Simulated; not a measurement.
# Ni2Cl4, PBE +U: a self-consistent calculation at fixed positions

Program: an electronic-structure code (development build), plane waves with its own PAW datasets. The cell is a known structure type with other elements put in, at an estimated volume. It was generated, and needn't be a real material.

## Input

Lengths are in Å, energies in eV and positions fractional. Keys for the starting density, mixing and convergence are left out.

```yaml
crystal:
  lattice:
    - [5.75077308, 0.0, 0.0]
    - [0.0, 5.75077308, 0.0]
    - [0.0, 0.0, 3.78028033]
  atoms:
    - { symbol: Ni, position: [0.0, 0.0, 0.0], spin: 2.0 }
    - { symbol: Ni, position: [0.5, 0.5, 0.5], spin: -2.0 }
    - { symbol: Cl, position: [0.304, 0.304, 0.0] }
    - { symbol: Cl, position: [0.696, 0.696, 0.0] }
    - { symbol: Cl, position: [0.804, 0.196, 0.5] }
    - { symbol: Cl, position: [0.196, 0.804, 0.5] }
kpoints:
  mp_grid: { grid: [3, 3, 5], shift: [0.5, 0.5, 0.0] }
magnetization:
  spin_polarized: true
scf:
  occupations: { method: fermi_dirac }
hamiltonian:
  pseudopotentials: { kind: paw }
  xc: pbe
  hubbard:
    projectors: all-electron-ortho-atomic
    sites: [{ species: Ni, l: d, u_eff: 6.15 }]
basis:
  ecutwfc: 420
```

## Result

- Free energy: -15998.3622 eV per cell, -2666.3937 eV per atom (its zero depends on the PAW datasets)
- Energy extrapolated to zero smearing: -15998.3622 eV per cell
- Valence electrons: 64
- k-points at the start of the run: 12
- Spin: collinear
- Total spin moment of the cell: about 0.0 μB

Electrons near each atom are the smooth valence density's integral over a sphere (radii in Å: Ni 1.38, Cl 1.28). The spheres may overlap, only waves up to 11 Å⁻¹ are summed, and the values aren't ionic charges. The spin moments are the program's own, from other spheres that don't overlap.

| Atom | Electrons | Spin moment, μB |
|---|---|---|
| Ni 1 | 16.99 | 1.71 |
| Ni 2 | 16.99 | -1.71 |
| Cl 3 | 6.24 | -0.03 |
| Cl 4 | 6.24 | -0.03 |
| Cl 5 | 6.24 | 0.03 |
| Cl 6 | 6.24 | 0.03 |

Long-wave Fourier components of the smooth valence density, as its integral over the cell times exp(-iG·r), in electrons:

| h k l | d, Å | Re | Im |
|---|---|---|---|
| 1 1 0 | 4.066 | 31.9 | 0.00 |
| 1 -1 0 | 4.066 | 31.9 | 0.00 |
| 0 1 1 | 3.159 | 22.3 | 0.00 |
| 0 1 -1 | 3.159 | 22.3 | 0.00 |
| 1 0 1 | 3.159 | 22.3 | 0.00 |
| 1 0 -1 | 3.159 | 22.3 | 0.00 |
| 0 2 0 | 2.875 | 16.1 | 0.00 |
| 2 0 0 | 2.875 | 16.1 | 0.00 |
| 1 1 1 | 2.769 | -11.0 | 0.00 |
| 1 1 -1 | 2.769 | -11.0 | 0.00 |
| 1 -1 1 | 2.769 | 11.0 | 0.00 |
| 1 -1 -1 | 2.769 | 11.0 | 0.00 |
| 1 2 0 | 2.572 | 6.45 | 0.00 |
| 1 -2 0 | 2.572 | -6.45 | 0.00 |

This state isn't known to be the ground state.
